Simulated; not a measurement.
# Cu2Na2Te2, r2SCAN: a self-consistent calculation at fixed positions

Program: an electronic-structure code (development build), plane waves with its own PAW datasets. The cell is strained, with displaced atoms. It was generated, and needn't be a real material.

## Input

Lengths are in Å, energies in eV and positions fractional. Keys for the starting density, mixing and convergence are left out.

```yaml
crystal:
  lattice:
    - [4.291126, -0.030612, -0.024142]
    - [-0.030612, 4.237246, 0.044152]
    - [-0.03919, 0.071671, 7.095773]
  atoms:
    - { symbol: Cu, position: [0.735714, 0.247613, 0.504465] }
    - { symbol: Cu, position: [0.261198, 0.745243, 0.490223] }
    - { symbol: Na, position: [0.25766, 0.244106, 0.172193] }
    - { symbol: Na, position: [0.74743, 0.747731, 0.842914] }
    - { symbol: Te, position: [0.274382, 0.259828, 0.717304] }
    - { symbol: Te, position: [0.747063, 0.768998, 0.280858] }
kpoints:
  mp_grid: { grid: [4, 4, 3], shift: [0.0, 0.0, 0.0] }
magnetization:
  spin_polarized: false
scf:
  occupations: { method: tetrahedron }
  lower_state_search: "off"
hamiltonian:
  pseudopotentials: { kind: paw }
  xc: r2scan
basis:
  ecutwfc: 500
```

## Result

- Free energy: -30232.6056 eV per cell, -5038.7676 eV per atom (its zero depends on the PAW datasets)
- Valence electrons: 88
- k-points at the start of the run: 26
- Spin: not polarised

Electrons near each atom are the smooth valence density's integral over a sphere (radii in Å: Cu 1.40, Na 1.40, Te 1.40). The spheres may overlap, only waves up to 11 Å⁻¹ are summed, and the values aren't ionic charges.

| Atom | Electrons |
|---|---|
| Cu 1 | 18.59 |
| Cu 2 | 18.58 |
| Na 3 | 8.30 |
| Na 4 | 8.29 |
| Te 5 | 14.33 |
| Te 6 | 14.35 |

Long-wave Fourier components of the smooth valence density, as the integral over the cell of the density times exp(-iG·r), in electrons:

| h k l | d, Å | Re | Im |
|---|---|---|---|
| 0 0 1 | 7.094 | -33.2 | -1.03 |
| 1 0 0 | 4.291 | -5.23 | 0.12 |
| 0 1 0 | 4.236 | 0.63 | -0.07 |
| 1 0 -1 | 3.689 | -5.19 | 1.92 |
| 0 1 1 | 3.670 | 10.9 | -1.49 |
| 1 0 1 | 3.654 | 10.4 | -0.52 |
| 0 1 -1 | 3.605 | -10.3 | 2.97 |
| 0 0 2 | 3.547 | 4.36 | 1.45 |
| 1 -1 0 | 3.036 | 2.98 | 0.26 |
| 1 1 0 | 2.993 | -2.69 | 3.79 |
| 1 -1 -1 | 2.814 | 29.7 | -0.88 |
| 1 -1 1 | 2.769 | 32.7 | -0.47 |
| 1 1 1 | 2.765 | -32.0 | -1.51 |
| 1 1 -1 | 2.751 | -30.3 | -1.54 |

This state isn't known to be the ground state.
